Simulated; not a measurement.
# HoK3O8V2, BLYP: a self-consistent calculation at fixed positions

Program: an electronic-structure code (development build), plane waves with its own PAW datasets. The cell is strained, with displaced atoms. It was generated, and needn't be a real material.

## Input

Lengths are in Å, energies in eV and positions fractional. Keys for the starting density, mixing and convergence are left out.

```yaml
crystal:
  lattice:
    - [5.90815175, 0.12830864, 0.12699857]
    - [-2.84295724, 4.96067105, -0.16741913]
    - [0.16443269, -0.15536631, 7.72452628]
  atoms:
    - { symbol: Ho, position: [0.99517834, 0.97599112, 0.49284951] }
    - { symbol: K, position: [0.67490276, 0.3213751, 0.70343629] }
    - { symbol: K, position: [0.33914667, 0.66034192, 0.30297078] }
    - { symbol: O, position: [0.6556497, 0.36001508, 0.05392134] }
    - { symbol: O, position: [0.34148264, 0.6789673, 0.96316467] }
    - { symbol: V, position: [0.68537851, 0.3391983, 0.25026172] }
    - { symbol: V, position: [0.32241462, 0.6712081, 0.74408418] }
    - { symbol: K, position: [0.99791637, 0.98769499, 0.99805023] }
    - { symbol: O, position: [0.14608246, 0.31323074, 0.66885224] }
    - { symbol: O, position: [0.65330385, 0.82935603, 0.67524236] }
    - { symbol: O, position: [0.18168473, 0.83057094, 0.68621934] }
    - { symbol: O, position: [0.34145811, 0.17401438, 0.32678409] }
    - { symbol: O, position: [0.83666284, 0.65983895, 0.33029984] }
    - { symbol: O, position: [0.85189672, 0.19826326, 0.32425577] }
kpoints:
  mp_grid: { grid: [4, 4, 3], shift: [0.0, 0.5, 0.0] }
magnetization:
  spin_polarized: false
scf:
  occupations: { method: methfessel_paxton, width: 0.0901 }
  lower_state_search: "off"
hamiltonian:
  pseudopotentials: { kind: paw }
  xc: blyp
basis:
  ecutwfc: 420
```

## Result

- Free energy: -26377.1718 eV per cell, -1884.0837 eV per atom (its zero depends on the PAW datasets)
- Energy extrapolated to zero smearing: -26377.1603 eV per cell
- Valence electrons: 122
- k-points at the start of the run: 24
- Spin: not polarised

Electrons near each atom are the smooth valence density's integral over a sphere (radii in Å: Ho 1.40, K 1.40, O 0.95, V 1.40). The spheres may overlap, only waves up to 11 Å⁻¹ are summed, and the values aren't ionic charges.

| Atom | Electrons |
|---|---|
| Ho 1 | 19.30 |
| K 2 | 7.86 |
| K 3 | 7.87 |
| O 4 | 5.83 |
| O 5 | 5.65 |
| V 6 | 15.29 |
| V 7 | 14.74 |
| K 8 | 7.80 |
| O 9 | 5.68 |
| O 10 | 5.70 |
| O 11 | 5.86 |
| O 12 | 5.67 |
| O 13 | 5.84 |
| O 14 | 5.77 |

Long-wave Fourier components of the smooth valence density, as the integral over the cell of the density times exp(-iG·r), in electrons:

| h k l | d, Å | Re | Im |
|---|---|---|---|
| 0 0 1 | 7.714 | -21.3 | -1.10 |
| 1 0 0 | 5.189 | 8.17 | 0.66 |
| 0 1 0 | 5.018 | 5.28 | 2.85 |
| 1 -1 0 | 4.989 | 4.36 | -2.31 |
| 1 0 1 | 4.340 | 2.10 | -1.14 |
| 1 -1 1 | 4.305 | -31.3 | -2.00 |
| 0 1 -1 | 4.290 | 3.04 | -3.45 |
| 1 0 -1 | 4.272 | -33.7 | 0.62 |
| 0 1 1 | 4.127 | -32.0 | 2.01 |
| 1 -1 -1 | 4.082 | 3.61 | 2.31 |
| 0 0 2 | 3.857 | -16.7 | 0.87 |
| 1 -1 2 | 3.141 | 27.3 | -0.16 |
| 0 1 -2 | 3.122 | 27.5 | 2.48 |
| 1 0 2 | 3.121 | 25.7 | 2.16 |

This state isn't known to be the ground state. Spin polarisation was switched off, and a magnetic state may lie much lower.
